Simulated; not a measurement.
# Ce2Yb6, PBE with spin-orbit coupling: a self-consistent calculation at fixed positions

Program: an electronic-structure code (development build), plane waves with its own PAW datasets. The cell is a known structure type with other elements put in, at an estimated volume. It was generated, and needn't be a real material.

## Input

Lengths are in Å, energies in eV and positions fractional. Keys for the starting density, mixing and convergence are left out.

```yaml
crystal:
  lattice:
    - [5.231678, 0.0, 0.0]
    - [-2.615839, 4.53077, 0.0]
    - [0.0, 0.0, 9.275595]
  atoms:
    - { symbol: Ce, position: [0.3333, 0.6667, 0.25] }
    - { symbol: Ce, position: [0.6666, 0.3333, 0.75] }
    - { symbol: Yb, position: [0.0, 0.0, 0.25] }
    - { symbol: Yb, position: [0.0, 0.0, 0.75] }
    - { symbol: Yb, position: [0.3333, 0.6667, 0.5833] }
    - { symbol: Yb, position: [0.6666, 0.3333, 0.0833] }
    - { symbol: Yb, position: [0.3333, 0.6667, 0.9167] }
    - { symbol: Yb, position: [0.6667, 0.3334, 0.4167] }
kpoints:
  mp_grid: { grid: [4, 4, 2], shift: [0.0, 0.0, 0.0] }
magnetization:
  noncollinear: true
  spin_orbit: true
scf:
  occupations: { method: fermi_dirac }
hamiltonian:
  pseudopotentials: { kind: paw_fr }
  xc: pbe
basis:
  ecutwfc: 420
```

## Result

- Free energy: -96025.8482 eV per cell, -12003.2310 eV per atom (its zero depends on the PAW datasets)
- Energy extrapolated to zero smearing: -96025.4079 eV per cell
- Valence electrons: 168
- k-points at the start of the run: 20
- Spin: spinor wavefunctions, with every site's spin moment under 0.01 μB

Electrons near each atom are the smooth valence density's integral over a sphere (radii in Å: Ce 1.40, Yb 1.40). The spheres may overlap, only waves up to 11 Å⁻¹ are summed, and the values aren't ionic charges.

| Atom | Electrons |
|---|---|
| Ce 1 | 9.66 |
| Ce 2 | 9.66 |
| Yb 3 | 22.19 |
| Yb 4 | 22.19 |
| Yb 5 | 22.16 |
| Yb 6 | 22.16 |
| Yb 7 | 22.16 |
| Yb 8 | 22.16 |

Long-wave Fourier components of the smooth valence density, as its integral over the cell times exp(-iG·r), in electrons:

| h k l | d, Å | Re | Im |
|---|---|---|---|
| 0 0 2 | 4.638 | -15.7 | 0.00 |
| 0 1 0 | 4.531 | -7.60 | 0.01 |
| 1 0 0 | 4.531 | -7.60 | -0.01 |
| 1 -1 0 | 4.531 | -7.61 | -0.01 |
| 0 1 1 | 4.071 | -21.0 | 0.00 |
| 0 1 -1 | 4.071 | 21.1 | -0.01 |
| 1 0 1 | 4.071 | 21.0 | 0.00 |
| 1 0 -1 | 4.071 | -21.1 | -0.01 |
| 1 -1 1 | 4.071 | -21.1 | -0.01 |
| 1 -1 -1 | 4.071 | 21.1 | 0.01 |
| 0 1 2 | 3.241 | -46.1 | -0.01 |
| 0 1 -2 | 3.241 | -46.1 | 0.01 |
| 1 0 2 | 3.241 | -46.1 | 0.01 |
| 1 0 -2 | 3.241 | -46.1 | -0.01 |

This state isn't known to be the ground state. An open f shell has many self-consistent states, and a run often ends in a higher one.
